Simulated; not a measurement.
# AuTl2Cl5Pt, r2SCAN: a self-consistent calculation at fixed positions

Program: an electronic-structure code (development build), plane waves with its own PAW datasets. The cell is a crystal's, with a point defect. It was generated, and needn't be a real material.

## Input

Lengths are in Å, energies in eV and positions fractional. Keys for the starting density, mixing and convergence are left out.

```yaml
crystal:
  lattice:
    - [0.148459, 4.968151, 4.868895]
    - [4.958791, 0.063901, 4.953454]
    - [4.837357, 4.931275, 0.185335]
  atoms:
    - { symbol: Au, position: [0.006057, 0.936837, 0.997418] }
    - { symbol: Tl, position: [0.260928, 0.248974, 0.214508] }
    - { symbol: Tl, position: [0.749697, 0.765253, 0.7532] }
    - { symbol: Cl, position: [0.746408, 0.231942, 0.239623] }
    - { symbol: Cl, position: [0.218253, 0.753942, 0.234844] }
    - { symbol: Pt, position: [0.227326, 0.730982, 0.775887] }
    - { symbol: Cl, position: [0.780001, 0.260734, 0.746132] }
    - { symbol: Cl, position: [0.226683, 0.235968, 0.727927] }
    - { symbol: Cl, position: [0.759083, 0.752438, 0.269114] }
kpoints:
  mp_grid: { grid: [3, 3, 4], shift: [0.0, 0.5, 0.5] }
magnetization:
  spin_polarized: false
scf:
  occupations: { method: fermi_dirac }
  lower_state_search: "off"
hamiltonian:
  pseudopotentials: { kind: paw }
  xc: r2scan
basis:
  ecutwfc: 500
```

## Result

- Free energy: -54033.8220 eV per cell, -6003.7580 eV per atom (its zero depends on the PAW datasets)
- Energy extrapolated to zero smearing: -54033.7479 eV per cell
- Valence electrons: 98
- k-points at the start of the run: 18
- Spin: not polarised

Electrons near each atom are the smooth valence density's integral over a sphere (radii in Å: Au 1.40, Tl 1.40, Cl 1.28, Pt 1.40). The spheres may overlap, only waves up to 11 Å⁻¹ are summed, and the values aren't ionic charges.

| Atom | Electrons |
|---|---|
| Au 1 | 18.80 |
| Tl 2 | 11.11 |
| Tl 3 | 11.10 |
| Cl 4 | 6.18 |
| Cl 5 | 6.28 |
| Pt 6 | 17.41 |
| Cl 7 | 6.19 |
| Cl 8 | 6.16 |
| Cl 9 | 6.42 |

Long-wave Fourier components of the smooth valence density, as its integral over the cell times exp(-iG·r), in electrons:

| h k l | d, Å | Re | Im |
|---|---|---|---|
| 1 1 1 | 5.757 | 18.0 | 15.9 |
| 0 1 0 | 5.658 | 15.2 | 15.6 |
| 1 0 0 | 5.524 | 20.8 | -9.94 |
| 0 0 1 | 5.468 | 20.4 | 9.95 |
| 1 0 1 | 4.917 | 15.9 | -1.62 |
| 0 1 1 | 4.818 | -4.20 | 5.53 |
| 1 1 0 | 4.812 | 14.1 | 10.2 |
| 1 2 1 | 3.504 | 8.88 | 3.64 |
| 2 1 1 | 3.475 | 28.7 | 6.75 |
| 1 1 2 | 3.449 | 10.2 | 6.76 |
| 1 -1 0 | 3.433 | 10.9 | -5.68 |
| 0 1 -1 | 3.405 | 26.4 | 6.75 |
| 1 0 -1 | 3.313 | 11.8 | -6.99 |
| 2 1 2 | 2.990 | 14.2 | 12.0 |

This state isn't known to be the ground state.
